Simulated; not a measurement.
# Na7EuCl16, a composed functional: a self-consistent calculation at fixed positions

Program: an electronic-structure code (development build), plane waves with its own PAW datasets. The cell is a crystal's, with a point defect. It was generated, and needn't be a real material.

## Input

Lengths are in Å, energies in eV and positions fractional. Keys for the starting density, mixing and convergence are left out.

```yaml
crystal:
  lattice:
    - [5.773903, 3.332695, -0.044659]
    - [-3.731196, 6.375805, 6.130826]
    - [3.549568, -6.231371, 5.869099]
  atoms:
    - { symbol: Na, position: [0.046338, 0.036906, 0.004378] }
    - { symbol: Na, position: [0.024481, 0.50439, 0.499742] }
    - { symbol: Na, position: [0.978406, 0.772952, 0.263759] }
    - { symbol: Na, position: [0.983367, 0.2285, 0.74626] }
    - { symbol: Na, position: [0.497971, 0.595474, 0.395257] }
    - { symbol: Na, position: [0.484289, 0.123283, 0.866371] }
    - { symbol: Na, position: [0.468879, 0.888341, 0.108609] }
    - { symbol: Eu, position: [0.477157, 0.37774, 0.636903] }
    - { symbol: Cl, position: [0.120291, 0.757173, 0.485728] }
    - { symbol: Cl, position: [0.131479, 0.260866, 0.975092] }
    - { symbol: Cl, position: [0.142077, 0.977779, 0.26831] }
    - { symbol: Cl, position: [0.139347, 0.494912, 0.715795] }
    - { symbol: Cl, position: [0.702407, 0.114681, 0.12637] }
    - { symbol: Cl, position: [0.688178, 0.620835, 0.625508] }
    - { symbol: Cl, position: [0.657464, 0.888365, 0.382815] }
    - { symbol: Cl, position: [0.698316, 0.369971, 0.856556] }
    - { symbol: Cl, position: [0.293138, 0.376823, 0.400727] }
    - { symbol: Cl, position: [0.313091, 0.884429, 0.871538] }
    - { symbol: Cl, position: [0.36023, 0.628076, 0.095108] }
    - { symbol: Cl, position: [0.328073, 0.122677, 0.605807] }
    - { symbol: Cl, position: [0.829997, 0.536862, 0.27057] }
    - { symbol: Cl, position: [0.816012, 0.014805, 0.760437] }
    - { symbol: Cl, position: [0.884432, 0.781409, 0.014088] }
    - { symbol: Cl, position: [0.822648, 0.245084, 0.497117] }
kpoints:
  mp_grid: { grid: [3, 2, 2], shift: [0.0, 0.5, 0.0] }
magnetization:
  spin_polarized: false
scf:
  occupations: { method: fermi_dirac }
  lower_state_search: "off"
hamiltonian:
  pseudopotentials: { kind: paw }
  xc:
    exchange: { pbe: { weight: 1.0, kappa: 0.773, mu: 0.26 } }
    correlation: pbe
total_charge: -2
basis:
  ecutwfc: 420
```

## Result

- Free energy: -36661.3528 eV per cell, -1527.5564 eV per atom (its zero depends on the PAW datasets)
- Energy extrapolated to zero smearing: -36660.7049 eV per cell
- Valence electrons: 194
- k-points at the start of the run: 6
- Spin: not polarised

Electrons near each atom are the smooth valence density's integral over a sphere (radii in Å: Na 1.40, Eu 1.40, Cl 1.28). The spheres may overlap, only waves up to 11 Å⁻¹ are summed, and the values aren't ionic charges.

| Atom | Electrons |
|---|---|
| Na 1 | 8.64 |
| Na 2 | 8.92 |
| Na 3 | 8.91 |
| Na 4 | 8.76 |
| Na 5 | 8.47 |
| Na 6 | 8.43 |
| Na 7 | 8.46 |
| Eu 8 | 14.84 |
| Cl 9 | 6.19 |
| Cl 10 | 6.29 |
| Cl 11 | 6.20 |
| Cl 12 | 6.32 |
| Cl 13 | 6.14 |
| Cl 14 | 6.23 |
| Cl 15 | 6.10 |
| Cl 16 | 6.27 |
| Cl 17 | 6.33 |
| Cl 18 | 6.23 |
| Cl 19 | 6.11 |
| Cl 20 | 6.23 |
| Cl 21 | 6.21 |
| Cl 22 | 6.20 |
| Cl 23 | 6.12 |
| Cl 24 | 6.19 |

Long-wave Fourier components of the smooth valence density, as its integral over the cell times exp(-iG·r), in electrons:

| h k l | d, Å | Re | Im |
|---|---|---|---|
| 0 1 0 | 9.423 | -0.91 | -7.09 |
| 0 0 1 | 9.096 | -9.39 | 8.92 |
| 0 1 -1 | 7.276 | -0.05 | 8.00 |
| 1 0 0 | 6.666 | 2.47 | -3.06 |
| 0 1 1 | 5.997 | 76.7 | -3.55 |
| 1 -1 0 | 5.470 | 6.38 | -4.32 |
| 1 1 0 | 5.415 | 5.48 | 4.29 |
| 1 0 -1 | 5.404 | 1.09 | 6.03 |
| 1 0 1 | 5.350 | 4.94 | -8.09 |
| 1 1 -1 | 4.915 | 3.38 | -12.9 |
| 1 -1 1 | 4.915 | -5.72 | 3.43 |
| 0 2 0 | 4.711 | 6.25 | 3.17 |
| 0 2 -1 | 4.554 | -2.74 | -1.77 |
| 0 0 2 | 4.548 | 5.09 | -1.55 |

This state isn't known to be the ground state.
